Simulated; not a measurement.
# Hg3Lu, ωPBEh: a self-consistent calculation at fixed positions

Program: an electronic-structure code (development build), plane waves with its own PAW datasets. The cell is a known structure type with other elements put in, at an estimated volume. It was generated, and needn't be a real material.

## Input

Lengths are in Å, energies in eV and positions fractional. Keys for the starting density, mixing and convergence are left out.

```yaml
crystal:
  lattice:
    - [4.449103, 0.0, 0.0]
    - [0.0, 4.449103, 0.0]
    - [0.0, 0.0, 4.449103]
  atoms:
    - { symbol: Hg, position: [0.0, 0.5, 0.5] }
    - { symbol: Hg, position: [0.5, 0.0, 0.5] }
    - { symbol: Hg, position: [0.5, 0.5, 0.0] }
    - { symbol: Lu, position: [0.0, 0.0, 0.0] }
kpoints:
  mp_grid: { grid: [3, 3, 3], shift: [0, 0, 0] }
magnetization:
  spin_polarized: false
scf:
  occupations: { method: methfessel_paxton, width: 0.0443 }
hamiltonian:
  pseudopotentials: { kind: paw }
  xc: wpbeh
basis:
  ecutwfc: 420
```

## Result

The hybrid ran on the mesh above. Its free energy and density were then corrected to a 4×4×4 mesh, by adding the change that a PBE run showed between the two meshes.

- Free energy: -56138.9420 eV per cell, -14034.7355 eV per atom (its zero depends on the PAW datasets)
- Valence electrons: 85
- k-points at the start of the run: 4
- Spin: not polarised

Electrons near each atom are the smooth valence density's integral over a sphere (radii in Å: Hg 1.40, Lu 1.40). The spheres may overlap, only waves up to 11 Å⁻¹ are summed, and the values aren't ionic charges.

| Atom | Electrons |
|---|---|
| Hg 1 | 18.69 |
| Hg 2 | 18.69 |
| Hg 3 | 18.69 |
| Lu 4 | 22.78 |

Long-wave Fourier components of the smooth valence density, as its integral over the cell times exp(-iG·r), in electrons:

| h k l | d, Å | Re | Im |
|---|---|---|---|
| 0 0 1 | 4.449 | 4.57 | 0.00 |
| 0 1 0 | 4.449 | 4.57 | 0.00 |
| 1 0 0 | 4.449 | 4.57 | 0.00 |
| 0 1 1 | 3.146 | 4.54 | 0.00 |
| 0 1 -1 | 3.146 | 4.54 | 0.00 |
| 1 0 1 | 3.146 | 4.54 | 0.00 |
| 1 0 -1 | 3.146 | 4.54 | 0.00 |
| 1 1 0 | 3.146 | 4.54 | 0.00 |
| 1 -1 0 | 3.146 | 4.54 | 0.00 |
| 1 1 1 | 2.569 | 47.8 | 0.00 |
| 1 1 -1 | 2.569 | 47.8 | 0.00 |
| 1 -1 1 | 2.569 | 47.8 | 0.00 |
| 1 -1 -1 | 2.569 | 47.8 | 0.00 |
| 0 0 2 | 2.225 | 41.0 | 0.00 |

This state isn't known to be the ground state.
